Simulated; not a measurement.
# Ru2O4, PBE: a self-consistent calculation at fixed positions

Program: an electronic-structure code (development build), plane waves with its own PAW datasets. The cell matches entry 1000058 of the Crystallography Open Database, at 1.004 times its volume per atom.

## Input

Lengths are in Å, energies in eV and positions fractional. Keys for the starting density, mixing and convergence are left out.

```yaml
crystal:
  lattice:
    - [4.503379, 0.0, 0.0]
    - [0.0, 4.503379, 0.0]
    - [0.0, 0.0, 3.10944259]
  atoms:
    - { symbol: Ru, position: [0.0, 0.0, 0.0], spin: 2, spin_axis: [-0.32873, 0.29293, -0.89785] }
    - { symbol: Ru, position: [0.5, 0.5, 0.5], spin: 2, spin_axis: [-0.87131, -0.05393, -0.48775] }
    - { symbol: O, position: [0.3053, 0.3053, 0.0] }
    - { symbol: O, position: [0.1947, 0.8053, 0.5] }
    - { symbol: O, position: [0.6947, 0.6947, 0.0] }
    - { symbol: O, position: [0.8053, 0.1947, 0.5] }
kpoints:
  mp_grid: { grid: [4, 4, 6], shift: [0.5, 0.5, 0.0] }
magnetization:
  noncollinear: true
  spin_orbit: false
scf:
  occupations: { method: fermi_dirac }
hamiltonian:
  pseudopotentials: { kind: paw }
  xc: pbe
basis:
  ecutwfc: 420
```

## Result

- Free energy: -14023.4367 eV per cell, -2337.2394 eV per atom (its zero depends on the PAW datasets)
- Energy extrapolated to zero smearing: -14023.3726 eV per cell
- Valence electrons: 56
- k-points at the start of the run: 12
- Spin: spinor wavefunctions, with every site's spin moment under 0.01 μB

Electrons near each atom are the smooth valence density's integral over a sphere (radii in Å: Ru 1.40, O 0.95). The spheres may overlap, only waves up to 11 Å⁻¹ are summed, and the values aren't ionic charges.

| Atom | Electrons |
|---|---|
| Ru 1 | 15.83 |
| Ru 2 | 15.83 |
| O 3 | 5.73 |
| O 4 | 5.73 |
| O 5 | 5.73 |
| O 6 | 5.73 |

Long-wave Fourier components of the smooth valence density, as its integral over the cell times exp(-iG·r), in electrons:

| h k l | d, Å | Re | Im |
|---|---|---|---|
| 1 1 0 | 3.184 | 22.0 | 0.00 |
| 1 -1 0 | 3.184 | 22.0 | 0.00 |
| 0 1 1 | 2.559 | 10.9 | 0.00 |
| 0 1 -1 | 2.559 | 10.9 | 0.00 |
| 1 0 1 | 2.559 | 10.9 | 0.00 |
| 1 0 -1 | 2.559 | 10.9 | 0.00 |
| 0 2 0 | 2.252 | 3.27 | 0.00 |
| 2 0 0 | 2.252 | 3.27 | 0.00 |
| 1 1 1 | 2.225 | -12.0 | 0.00 |
| 1 1 -1 | 2.225 | -12.0 | 0.00 |
| 1 -1 1 | 2.225 | 12.0 | 0.00 |
| 1 -1 -1 | 2.225 | 12.0 | 0.00 |
| 1 2 0 | 2.014 | 7.37 | 0.00 |
| 1 -2 0 | 2.014 | -7.37 | 0.00 |

This state isn't known to be the ground state.
